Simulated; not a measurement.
# La2Te2, r2SCAN: a self-consistent calculation at fixed positions

Program: an electronic-structure code (development build), plane waves with its own PAW datasets. The cell is a known structure type with other elements put in, then strained and with its atoms displaced. It was generated, and needn't be a real material.

## Input

Lengths are in Å, energies in eV and positions fractional. Keys for the starting density, mixing and convergence are left out.

```yaml
crystal:
  lattice:
    - [2.120634, 3.87413, -0.115719]
    - [-2.406125, 4.038958, -0.142513]
    - [-2.264237, 1.141278, 7.887904]
  atoms:
    - { symbol: La, position: [0.532259, 0.909181, 0.4931] }
    - { symbol: Te, position: [0.159465, 0.539174, 0.739086] }
    - { symbol: Te, position: [0.700134, 0.608303, 0.193618] }
    - { symbol: La, position: [0.009392, 0.926336, 0.973027] }
kpoints:
  mp_grid: { grid: [5, 5, 3], shift: [0.0, 0.5, 0.0] }
magnetization:
  spin_polarized: false
scf:
  occupations: { method: fermi_dirac }
  lower_state_search: "off"
hamiltonian:
  pseudopotentials: { kind: paw }
  xc: r2scan
basis:
  ecutwfc: 500
```

## Result

- Free energy: -26524.1605 eV per cell, -6631.0401 eV per atom (its zero depends on the PAW datasets)
- Energy extrapolated to zero smearing: -26524.1084 eV per cell
- Valence electrons: 54
- k-points at the start of the run: 38
- Spin: not polarised

Electrons near each atom are the smooth valence density's integral over a sphere (radii in Å: La 1.40, Te 1.40). The spheres may overlap, only waves up to 11 Å⁻¹ are summed, and the values aren't ionic charges.

| Atom | Electrons |
|---|---|
| La 1 | 8.22 |
| Te 2 | 14.36 |
| Te 3 | 14.33 |
| La 4 | 8.31 |

Long-wave Fourier components of the smooth valence density, as its integral over the cell times exp(-iG·r), in electrons:

| h k l | d, Å | Re | Im |
|---|---|---|---|
| 0 0 1 | 7.931 | 3.98 | 2.05 |
| 0 0 2 | 3.966 | -8.97 | -6.75 |
| 0 1 1 | 3.964 | 1.66 | -0.26 |
| 1 1 0 | 3.931 | -7.87 | 0.36 |
| 0 1 0 | 3.880 | -10.1 | 15.7 |
| 1 0 0 | 3.742 | 2.73 | 2.04 |
| 1 1 1 | 3.672 | -11.9 | 1.00 |
| 1 0 -1 | 3.649 | -10.4 | -7.39 |
| 1 1 -1 | 3.389 | 27.1 | -1.58 |
| 0 1 2 | 3.285 | 27.1 | 5.27 |
| 1 0 1 | 3.170 | 24.2 | 11.7 |
| 0 1 -1 | 3.147 | -4.97 | 3.42 |
| 1 0 -2 | 3.007 | -7.75 | -0.53 |
| 1 1 2 | 2.944 | 0.41 | 1.38 |

This state isn't known to be the ground state.
